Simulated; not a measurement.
# Ba2Ti2O6, r2SCAN: a self-consistent calculation at fixed positions

Program: an electronic-structure code (development build), plane waves with its own PAW datasets. The cell matches entry 2100859 of the Crystallography Open Database, at 1.049 times its volume per atom.

## Input

Lengths are in Å, energies in eV and positions fractional. Keys for the starting density, mixing and convergence are left out.

```yaml
crystal:
  lattice:
    - [4.06452286, 4.06452286, 0.0]
    - [4.06452286, -4.06452286, 0.0]
    - [0.0, 0.0, 4.08301736]
  atoms:
    - { symbol: Ba, position: [0.0, 0.0, 0.0] }
    - { symbol: Ba, position: [0.5, 0.5, 0.0] }
    - { symbol: Ti, position: [0.0, 0.5, 0.49] }
    - { symbol: Ti, position: [0.5, 0.0, 0.49] }
    - { symbol: O, position: [0.0, 0.5, 0.019] }
    - { symbol: O, position: [0.5, 0.0, 0.019] }
    - { symbol: O, position: [0.25, 0.25, 0.517] }
    - { symbol: O, position: [0.75, 0.75, 0.517] }
    - { symbol: O, position: [0.25, 0.75, 0.517] }
    - { symbol: O, position: [0.75, 0.25, 0.517] }
kpoints:
  mp_grid: { grid: [3, 3, 5], shift: [0.5, 0.5, 0.0] }
magnetization:
  spin_polarized: true
scf:
  occupations: { method: fermi_dirac, width: 0.0743 }
hamiltonian:
  pseudopotentials: { kind: paw }
  xc: r2scan
basis:
  ecutwfc: 500
```

## Result

- Free energy: -20367.4288 eV per cell, -2036.7429 eV per atom (its zero depends on the PAW datasets)
- Energy extrapolated to zero smearing: -20367.4288 eV per cell
- Valence electrons: 80
- k-points at the start of the run: 9
- Spin: collinear, with every site's spin moment under 0.01 μB

Electrons near each atom are the smooth valence density's integral over a sphere (radii in Å: Ba 1.40, Ti 1.40, O 0.95). The spheres may overlap, only waves up to 11 Å⁻¹ are summed, and the values aren't ionic charges.

| Atom | Electrons |
|---|---|
| Ba 1 | 7.40 |
| Ba 2 | 7.40 |
| Ti 3 | 11.43 |
| Ti 4 | 11.43 |
| O 5 | 5.71 |
| O 6 | 5.71 |
| O 7 | 5.71 |
| O 8 | 5.71 |
| O 9 | 5.71 |
| O 10 | 5.71 |

Long-wave Fourier components of the smooth valence density, as its integral over the cell times exp(-iG·r), in electrons:

| h k l | d, Å | Re | Im |
|---|---|---|---|
| 0 0 1 | 4.083 | -17.0 | -0.14 |
| 1 1 0 | 4.064 | -17.0 | 0.00 |
| 1 -1 0 | 4.064 | -17.0 | 0.00 |
| 1 1 1 | 2.881 | 11.3 | 1.97 |
| 1 1 -1 | 2.881 | 11.3 | -1.97 |
| 1 -1 1 | 2.881 | 11.3 | 1.97 |
| 1 -1 -1 | 2.881 | 11.3 | -1.97 |
| 0 2 0 | 2.874 | 11.2 | 0.00 |
| 2 0 0 | 2.874 | 11.2 | 0.00 |
| 0 2 1 | 2.350 | 14.5 | -3.23 |
| 0 2 -1 | 2.350 | 14.5 | 3.23 |
| 2 0 1 | 2.350 | 14.5 | -3.23 |
| 2 0 -1 | 2.350 | 14.5 | 3.23 |
| 0 0 2 | 2.042 | 30.0 | -2.97 |

This state isn't known to be the ground state.
